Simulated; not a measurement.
# Na2Sn6Mg2, PBE: a self-consistent calculation at fixed positions

Program: an electronic-structure code (development build), plane waves with its own PAW datasets. The cell is a crystal's, with a point defect. It was generated, and needn't be a real material.

## Input

Lengths are in Å, energies in eV and positions fractional. Keys for the starting density, mixing and convergence are left out.

```yaml
crystal:
  lattice:
    - [-2.182712, 2.113601, 5.877739]
    - [4.335911, 0.005004, -0.012817]
    - [0.010008, 8.961888, -0.184727]
  atoms:
    - { symbol: Na, position: [0.992161, 0.965886, 0.019152] }
    - { symbol: Na, position: [0.989558, 0.997321, 0.501555] }
    - { symbol: Sn, position: [0.200849, 0.64029, 0.20169] }
    - { symbol: Sn, position: [0.244165, 0.603921, 0.681693] }
    - { symbol: Mg, position: [0.742007, 0.423836, 0.304955] }
    - { symbol: Sn, position: [0.775949, 0.364729, 0.812228] }
    - { symbol: Sn, position: [0.508727, 0.19342, 0.629051] }
    - { symbol: Sn, position: [0.520025, 0.230592, 0.15015] }
    - { symbol: Mg, position: [0.503162, 0.764427, 0.877532] }
    - { symbol: Sn, position: [0.484068, 0.726381, 0.398281] }
kpoints:
  mp_grid: { grid: [3, 5, 2], shift: [0.5, 0.5, 0.0] }
magnetization:
  spin_polarized: false
scf:
  occupations: { method: fermi_dirac }
  lower_state_search: "off"
hamiltonian:
  pseudopotentials: { kind: paw }
  xc: pbe
basis:
  ecutwfc: 420
```

## Result

- Free energy: -42960.8667 eV per cell, -4296.0867 eV per atom (its zero depends on the PAW datasets)
- Energy extrapolated to zero smearing: -42960.7926 eV per cell
- Valence electrons: 122
- k-points at the start of the run: 16
- Spin: not polarised

Electrons near each atom are the smooth valence density's integral over a sphere (radii in Å: Na 1.40, Sn 1.40, Mg 1.40). The spheres may overlap, only waves up to 11 Å⁻¹ are summed, and the values aren't ionic charges.

| Atom | Electrons |
|---|---|
| Na 1 | 8.27 |
| Na 2 | 8.26 |
| Sn 3 | 12.46 |
| Sn 4 | 12.67 |
| Mg 5 | 9.53 |
| Sn 6 | 12.51 |
| Sn 7 | 12.59 |
| Sn 8 | 12.52 |
| Mg 9 | 9.14 |
| Sn 10 | 12.62 |

Long-wave Fourier components of the smooth valence density, as its integral over the cell times exp(-iG·r), in electrons:

| h k l | d, Å | Re | Im |
|---|---|---|---|
| 0 0 1 | 8.494 | -4.73 | -0.71 |
| 1 0 0 | 5.914 | -22.7 | -0.49 |
| 1 0 1 | 5.800 | 3.50 | 4.44 |
| 1 0 -1 | 4.257 | 7.08 | 3.92 |
| 0 0 2 | 4.247 | -14.9 | -5.32 |
| 1 0 2 | 4.131 | -11.6 | 0.36 |
| 1 -1 0 | 4.079 | -19.9 | -2.95 |
| 0 1 0 | 4.063 | -9.85 | 2.80 |
| 1 -1 1 | 3.840 | -8.18 | -8.69 |
| 0 1 1 | 3.839 | 5.59 | -0.35 |
| 1 -1 -1 | 3.533 | 4.51 | -0.65 |
| 0 1 -1 | 3.513 | -2.97 | -3.27 |
| 2 0 1 | 3.119 | -8.92 | -5.27 |
| 0 1 2 | 3.118 | 13.4 | -0.51 |

This state isn't known to be the ground state.
